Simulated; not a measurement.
# P, a composed functional: a self-consistent calculation at fixed positions

Program: an electronic-structure code (development build), plane waves with its own PAW datasets. The system is an isolated atom, molecule or cluster in a periodic box.

## Input

Lengths are in Å, energies in eV and positions fractional. Keys for the starting density, mixing and convergence are left out.

```yaml
crystal:
  lattice:
    - [8.546686, 0.0, 0.0]
    - [0.0, 8.209093, 0.0]
    - [0.0, 0.0, 8.621863]
  atoms:
    - { symbol: P, position: [0.5, 0.5, 0.5], spin: 3.0 }
kpoints:
  mp_grid: { grid: [1, 1, 1], shift: [0.0, 0.0, 0.0] }
magnetization:
  spin_polarized: true
scf:
  occupations: { method: fermi_dirac }
hamiltonian:
  pseudopotentials: { kind: paw }
  xc: { exchange: { slater: 0.19, rpw86: 0.81 }, correlation: pbesol }
basis:
  ecutwfc: 420
```

## Result

- Free energy: -756.6039 eV per cell, -756.6039 eV per atom (its zero depends on the PAW datasets)
- Energy extrapolated to zero smearing: -756.6039 eV per cell
- Valence electrons: 5
- k-points at the start of the run: 1
- Spin: collinear
- Total spin moment of the cell: about 3.0 μB

Electrons near each atom are the smooth valence density's integral over a sphere (radii in Å: P 1.39). The spheres may overlap, only waves up to 11 Å⁻¹ are summed, and the values aren't ionic charges. The spin moments are the program's own, from other spheres that don't overlap.

| Atom | Electrons | Spin moment, μB |
|---|---|---|
| P 1 | 3.73 | 3.00 |

Long-wave Fourier components of the smooth valence density, as its integral over the cell times exp(-iG·r), in electrons:

| h k l | d, Å | Re | Im |
|---|---|---|---|
| 0 0 1 | 8.622 | -4.36 | 0.00 |
| 1 0 0 | 8.547 | -4.35 | 0.00 |
| 0 1 0 | 8.209 | -4.30 | 0.00 |
| 1 0 1 | 6.070 | 3.80 | 0.00 |
| 1 0 -1 | 6.070 | 3.80 | 0.00 |
| 0 1 1 | 5.945 | 3.76 | 0.00 |
| 0 1 -1 | 5.945 | 3.76 | 0.00 |
| 1 1 0 | 5.920 | 3.75 | 0.00 |
| 1 -1 0 | 5.920 | 3.75 | 0.00 |
| 1 1 1 | 4.881 | -3.28 | 0.00 |
| 1 1 -1 | 4.881 | -3.28 | 0.00 |
| 1 -1 1 | 4.881 | -3.28 | 0.00 |
| 1 -1 -1 | 4.881 | -3.28 | 0.00 |
| 0 0 2 | 4.311 | 2.92 | 0.00 |

This state isn't known to be the ground state.
